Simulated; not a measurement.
# Pt4Hf4, PBE: a self-consistent calculation at fixed positions

Program: an electronic-structure code (development build), plane waves with its own PAW datasets. The cell is a slab in vacuum. It was generated, and needn't be a real material.

## Input

Lengths are in Å, energies in eV and positions fractional. Keys for the starting density, mixing and convergence are left out.

```yaml
crystal:
  lattice:
    - [6.871122, 0.0, 0.0]
    - [-0.003773, 3.777855, 0.0]
    - [0.0, 0.0, 16.201657]
  atoms:
    - { symbol: Pt, position: [0.037643, 0.268557, 0.120659] }
    - { symbol: Pt, position: [0.464885, 0.808164, 0.283369] }
    - { symbol: Pt, position: [0.543798, 0.232358, 0.194877] }
    - { symbol: Pt, position: [0.963717, 0.748947, 0.029926] }
    - { symbol: Hf, position: [0.192178, 0.260823, 0.283351] }
    - { symbol: Hf, position: [0.31988, 0.723817, 0.123232] }
    - { symbol: Hf, position: [0.681553, 0.258948, 0.043653] }
    - { symbol: Hf, position: [0.826598, 0.76705, 0.204943] }
kpoints:
  mp_grid: { grid: [3, 5, 1], shift: [0.5, 0.5, 0.0] }
magnetization:
  spin_polarized: false
scf:
  occupations: { method: fermi_dirac }
  lower_state_search: "off"
hamiltonian:
  pseudopotentials: { kind: paw }
  xc: pbe
basis:
  ecutwfc: 420
```

## Result

- Free energy: -112975.3241 eV per cell, -14121.9155 eV per atom (its zero depends on the PAW datasets)
- Energy extrapolated to zero smearing: -112975.1847 eV per cell
- Valence electrons: 176
- k-points at the start of the run: 8
- Spin: not polarised

Electrons near each atom are the smooth valence density's integral over a sphere (radii in Å: Pt 1.40, Hf 1.40). The spheres may overlap, only waves up to 11 Å⁻¹ are summed, and the values aren't ionic charges.

| Atom | Electrons |
|---|---|
| Pt 1 | 17.52 |
| Pt 2 | 17.48 |
| Pt 3 | 17.73 |
| Pt 4 | 17.24 |
| Hf 5 | 23.93 |
| Hf 6 | 24.06 |
| Hf 7 | 23.95 |
| Hf 8 | 23.99 |

Long-wave Fourier components of the smooth valence density, as its integral over the cell times exp(-iG·r), in electrons:

| h k l | d, Å | Re | Im |
|---|---|---|---|
| 0 0 1 | 16.202 | 77.1 | -124 |
| 0 0 2 | 8.101 | -33.1 | -66.9 |
| 1 0 0 | 6.871 | -0.41 | -0.34 |
| 1 0 1 | 6.326 | -2.14 | 25.7 |
| 1 0 -1 | 6.326 | 21.2 | 11.3 |
| 0 0 3 | 5.401 | -5.12 | 0.38 |
| 1 0 2 | 5.240 | 26.2 | 17.3 |
| 1 0 -2 | 5.240 | 3.91 | 26.9 |
| 1 0 3 | 4.246 | 7.22 | -9.64 |
| 1 0 -3 | 4.246 | -0.28 | 10.0 |
| 0 0 4 | 4.050 | 19.1 | -23.1 |
| 0 1 0 | 3.778 | 0.91 | -0.71 |
| 0 1 1 | 3.679 | -2.93 | -1.90 |
| 0 1 -1 | 3.679 | -5.38 | 3.98 |

This state isn't known to be the ground state.
